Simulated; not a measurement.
# B2, r2SCAN: a self-consistent calculation at fixed positions

Program: an electronic-structure code (development build), plane waves with its own PAW datasets. The system is an isolated atom, molecule or cluster in a periodic box.

## Input

Lengths are in Å, energies in eV and positions fractional. Keys for the starting density, mixing and convergence are left out.

```yaml
crystal:
  lattice:
    - [10.002554, 0.0, 0.0]
    - [0.0, 10.002554, 0.0]
    - [0.0, 0.0, 10.002554]
  atoms:
    - { symbol: B, position: [0.5, 0.5, 0.409435243], spin: 0.14 }
    - { symbol: B, position: [0.5, 0.5, 0.590564757], spin: 0.14 }
kpoints:
  mp_grid: { grid: [1, 1, 1], shift: [0.0, 0.0, 0.0] }
magnetization:
  spin_polarized: true
scf:
  occupations: { method: fermi_dirac, width: 0.0122 }
  lower_state_search: "off"
hamiltonian:
  pseudopotentials: { kind: paw }
  xc: r2scan
basis:
  ecutwfc: 500
```

## Result

- Free energy: -303.5183 eV per cell, -151.7592 eV per atom (its zero depends on the PAW datasets)
- Valence electrons: 6
- Spin: collinear
- Total spin moment of the cell: about 2.0 μB

Electrons near each atom are the smooth valence density's integral over a sphere (radii in Å: B 1.15). The spheres may overlap, only waves up to 11 Å⁻¹ are summed, and the values aren't ionic charges. The spin moments are the program's own, from other spheres that don't overlap.

| Atom | Electrons | Spin moment, μB |
|---|---|---|
| B 1 | 2.11 | 0.32 |
| B 2 | 2.11 | 0.32 |

Long-wave Fourier components of the smooth valence density, as its integral over the cell times exp(-iG·r), in electrons:

| h k l | d, Å | Re | Im |
|---|---|---|---|
| 0 0 1 | 10.003 | -4.69 | 0.00 |
| 0 1 0 | 10.003 | -5.47 | 0.00 |
| 1 0 0 | 10.003 | -5.47 | 0.00 |
| 0 1 1 | 7.073 | 4.28 | 0.00 |
| 0 1 -1 | 7.073 | 4.28 | 0.00 |
| 1 0 1 | 7.073 | 4.28 | 0.00 |
| 1 0 -1 | 7.073 | 4.28 | 0.00 |
| 1 1 0 | 7.073 | 5.00 | 0.00 |
| 1 -1 0 | 7.073 | 5.00 | 0.00 |
| 1 1 1 | 5.775 | -3.92 | 0.00 |
| 1 1 -1 | 5.775 | -3.92 | 0.00 |
| 1 -1 1 | 5.775 | -3.92 | 0.00 |
| 1 -1 -1 | 5.775 | -3.92 | 0.00 |
| 0 0 2 | 5.001 | 1.96 | 0.00 |

A later search on this cell and these settings reached a state 94 meV per atom lower, so the state above isn't the ground state.
